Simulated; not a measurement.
# Sn2Au2Ce2, r2SCAN: a self-consistent calculation at fixed positions

Program: an electronic-structure code (development build), plane waves with its own PAW datasets. The cell is a known structure type with other elements put in, then strained and with its atoms displaced. It was generated, and needn't be a real material.

## Input

Lengths are in Å, energies in eV and positions fractional. Keys for the starting density, mixing and convergence are left out.

```yaml
crystal:
  lattice:
    - [2.39426, 3.919715, 0.076438]
    - [-2.295947, 3.862954, 0.025582]
    - [0.090486, 0.104801, 8.116619]
  atoms:
    - { symbol: Sn, position: [0.313221, 0.363093, 0.231899] }
    - { symbol: Sn, position: [0.693452, 0.615904, 0.724932] }
    - { symbol: Au, position: [0.360846, 0.377517, 0.778223] }
    - { symbol: Au, position: [0.613084, 0.680907, 0.27386] }
    - { symbol: Ce, position: [0.99215, 0.008062, 0.011567] }
    - { symbol: Ce, position: [0.97905, 0.98766, 0.504102] }
kpoints:
  mp_grid: { grid: [5, 5, 3], shift: [0.0, 0.0, 0.0] }
magnetization:
  spin_polarized: false
scf:
  occupations: { method: fermi_dirac }
  lower_state_search: "off"
hamiltonian:
  pseudopotentials: { kind: paw }
  xc: r2scan
basis:
  ecutwfc: 500
```

## Result

- Free energy: -51586.4665 eV per cell, -8597.7444 eV per atom (its zero depends on the PAW datasets)
- Energy extrapolated to zero smearing: -51586.2163 eV per cell
- Valence electrons: 90
- k-points at the start of the run: 38
- Spin: not polarised

Electrons near each atom are the smooth valence density's integral over a sphere (radii in Å: Sn 1.40, Au 1.40, Ce 1.40). The spheres may overlap, only waves up to 11 Å⁻¹ are summed, and the values aren't ionic charges.

| Atom | Electrons |
|---|---|
| Sn 1 | 12.58 |
| Sn 2 | 12.71 |
| Au 3 | 18.16 |
| Au 4 | 18.08 |
| Ce 5 | 9.26 |
| Ce 6 | 9.28 |

Long-wave Fourier components of the smooth valence density, as the integral over the cell of the density times exp(-iG·r), in electrons:

| h k l | d, Å | Re | Im |
|---|---|---|---|
| 0 0 1 | 8.113 | -0.11 | -0.63 |
| 1 0 0 | 4.059 | -14.3 | -0.26 |
| 0 0 2 | 4.057 | -33.4 | 2.46 |
| 0 1 0 | 3.973 | -17.2 | 2.30 |
| 1 1 0 | 3.889 | -0.17 | 1.50 |
| 1 0 1 | 3.678 | 1.57 | -4.46 |
| 1 0 -1 | 3.585 | -1.32 | -7.76 |
| 0 1 -1 | 3.575 | -8.42 | -1.04 |
| 0 1 1 | 3.561 | 7.48 | -11.0 |
| 1 1 1 | 3.543 | -8.42 | 8.58 |
| 1 1 -1 | 3.473 | 9.43 | 2.25 |
| 1 0 2 | 2.916 | 30.9 | -2.46 |
| 0 1 -2 | 2.846 | 30.6 | 0.52 |
| 1 1 2 | 2.844 | 16.4 | 0.52 |

This state isn't known to be the ground state. Spin polarisation was switched off, and a magnetic state may lie much lower.
